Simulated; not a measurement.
# O8Cu2Bi4, PBE: a self-consistent calculation at fixed positions

Program: an electronic-structure code (development build), plane waves with its own PAW datasets. The cell is a crystal's, with a point defect. It was generated, and needn't be a real material.

## Input

Lengths are in Å, energies in eV and positions fractional. Keys for the starting density, mixing and convergence are left out.

```yaml
crystal:
  lattice:
    - [-0.008397, -0.073502, 5.870422]
    - [4.365987, -4.466112, 2.982721]
    - [4.317795, 4.409522, -2.994976]
  atoms:
    - { symbol: O, position: [0.188586, 0.01538, 0.022758] }
    - { symbol: Cu, position: [0.6655, 0.026536, 0.973941] }
    - { symbol: Bi, position: [0.31605, 0.821832, 0.495543] }
    - { symbol: Bi, position: [0.161252, 0.493021, 0.855201] }
    - { symbol: Bi, position: [0.688469, 0.163683, 0.506993] }
    - { symbol: Bi, position: [0.833561, 0.471314, 0.14636] }
    - { symbol: O, position: [0.879698, 0.90321, 0.307494] }
    - { symbol: O, position: [0.763956, 0.698245, 0.910481] }
    - { symbol: O, position: [0.472997, 0.128187, 0.734651] }
    - { symbol: O, position: [0.54326, 0.279108, 0.09285] }
    - { symbol: O, position: [0.316192, 0.092371, 0.345159] }
    - { symbol: O, position: [0.375483, 0.722871, 0.109603] }
    - { symbol: Cu, position: [0.113064, 0.901949, 0.723958] }
    - { symbol: O, position: [0.945192, 0.309037, 0.868321] }
kpoints:
  mp_grid: { grid: [4, 3, 3], shift: [0.0, 0.5, 0.0] }
magnetization:
  spin_polarized: false
scf:
  occupations: { method: fermi_dirac }
  lower_state_search: "off"
hamiltonian:
  pseudopotentials: { kind: paw }
  xc: pbe
basis:
  ecutwfc: 420
```

## Result

- Free energy: -67359.2425 eV per cell, -4811.3745 eV per atom (its zero depends on the PAW datasets)
- Energy extrapolated to zero smearing: -67359.1746 eV per cell
- Valence electrons: 146
- k-points at the start of the run: 19
- Spin: not polarised

Electrons near each atom are the smooth valence density's integral over a sphere (radii in Å: O 0.95, Cu 1.40, Bi 1.40). The spheres may overlap, only waves up to 11 Å⁻¹ are summed, and the values aren't ionic charges.

| Atom | Electrons |
|---|---|
| O 1 | 5.33 |
| Cu 2 | 19.97 |
| Bi 3 | 12.88 |
| Bi 4 | 12.78 |
| Bi 5 | 12.81 |
| Bi 6 | 12.61 |
| O 7 | 5.60 |
| O 8 | 5.58 |
| O 9 | 5.73 |
| O 10 | 5.67 |
| O 11 | 5.50 |
| O 12 | 5.44 |
| Cu 13 | 19.06 |
| O 14 | 5.58 |

Long-wave Fourier components of the smooth valence density, as its integral over the cell times exp(-iG·r), in electrons:

| h k l | d, Å | Re | Im |
|---|---|---|---|
| 0 1 0 | 6.221 | 32.1 | 0.71 |
| 0 0 1 | 6.141 | 22.2 | 15.8 |
| 1 1 -1 | 4.939 | -10.7 | 1.05 |
| 1 0 -1 | 4.870 | -12.6 | 3.51 |
| 1 1 0 | 4.856 | 9.80 | 8.77 |
| 1 0 0 | 4.828 | 2.00 | 1.57 |
| 0 1 -1 | 4.400 | -8.72 | -15.1 |
| 0 1 1 | 4.342 | -16.4 | 4.89 |
| 1 2 -1 | 3.306 | -13.0 | -10.2 |
| 1 1 -2 | 3.286 | 11.7 | 28.2 |
| 1 2 0 | 3.269 | 31.1 | 28.8 |
| 1 0 -2 | 3.253 | -25.5 | 11.8 |
| 1 -1 -1 | 3.244 | 0.35 | 14.9 |
| 1 -1 0 | 3.243 | -29.2 | -12.3 |

This state isn't known to be the ground state.
